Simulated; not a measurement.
# TiLiO2, r2SCAN0: a self-consistent calculation at fixed positions

Program: an electronic-structure code (development build), plane waves with its own PAW datasets. The cell is a known structure type with other elements put in, at an estimated volume. It was generated, and needn't be a real material.

## Input

Lengths are in Å, energies in eV and positions fractional. Keys for the starting density, mixing and convergence are left out.

```yaml
crystal:
  lattice:
    - [3.070188, 0.0, 0.0]
    - [-1.535094, 2.658864, 0.0]
    - [-1.535094, 0.886288, 4.845885]
  atoms:
    - { symbol: Ti, position: [0.0, 0.0, 0.0], spin: 1.0 }
    - { symbol: Li, position: [0.5, 0.5, 0.5], spin: 0.0 }
    - { symbol: O, position: [0.25, 0.75, 0.75], spin: 0.0 }
    - { symbol: O, position: [0.75, 0.25, 0.25], spin: 0.0 }
kpoints:
  mp_grid: { grid: [7, 7, 4], shift: [0, 0, 0] }
magnetization:
  spin_polarized: true
scf:
  occupations: { method: fermi_dirac }
hamiltonian:
  pseudopotentials: { kind: paw }
  xc: r2scan0
basis:
  ecutwfc: 500
```

## Result

- Free energy: -3850.1001 eV per cell, -962.5250 eV per atom (its zero depends on the PAW datasets)
- Energy extrapolated to zero smearing: -3850.0962 eV per cell
- Valence electrons: 27
- k-points at the start of the run: 60
- Spin: collinear
- Total spin moment of the cell: about 1.0 μB

Electrons near each atom are the smooth valence density's integral over a sphere (radii in Å: Ti 1.40, Li 1.40, O 0.95). The spheres may overlap, only waves up to 11 Å⁻¹ are summed, and the values aren't ionic charges. The spin moments are the program's own, from other spheres that don't overlap.

| Atom | Electrons | Spin moment, μB |
|---|---|---|
| Ti 1 | 11.03 | 0.71 |
| Li 2 | 3.24 | 0.00 |
| O 3 | 5.74 | 0.01 |
| O 4 | 5.74 | 0.01 |

Long-wave Fourier components of the smooth valence density, as the integral over the cell of the density times exp(-iG·r), in electrons:

| h k l | d, Å | Re | Im |
|---|---|---|---|
| 0 0 1 | 4.846 | 7.07 | 0.00 |
| 0 1 0 | 2.615 | 4.63 | 0.00 |
| 1 0 0 | 2.615 | 4.63 | 0.00 |
| 1 -1 -1 | 2.615 | 4.63 | 0.00 |
| 0 1 1 | 2.497 | -0.08 | 0.00 |
| 1 0 -1 | 2.497 | -0.08 | 0.00 |
| 1 -1 0 | 2.497 | -0.08 | 0.00 |
| 0 0 2 | 2.423 | 0.02 | 0.00 |
| 0 1 -1 | 2.146 | 13.5 | 0.00 |
| 1 0 1 | 2.146 | 13.5 | 0.00 |
| 1 -1 -2 | 2.146 | 13.5 | 0.00 |
| 0 1 2 | 1.962 | 3.21 | 0.00 |
| 1 0 -2 | 1.962 | 3.21 | 0.00 |
| 1 -1 1 | 1.962 | 3.21 | 0.00 |

This state isn't known to be the ground state. A hybrid can settle in a wrong state on a partly filled d or f shell, so these values are doubtful.
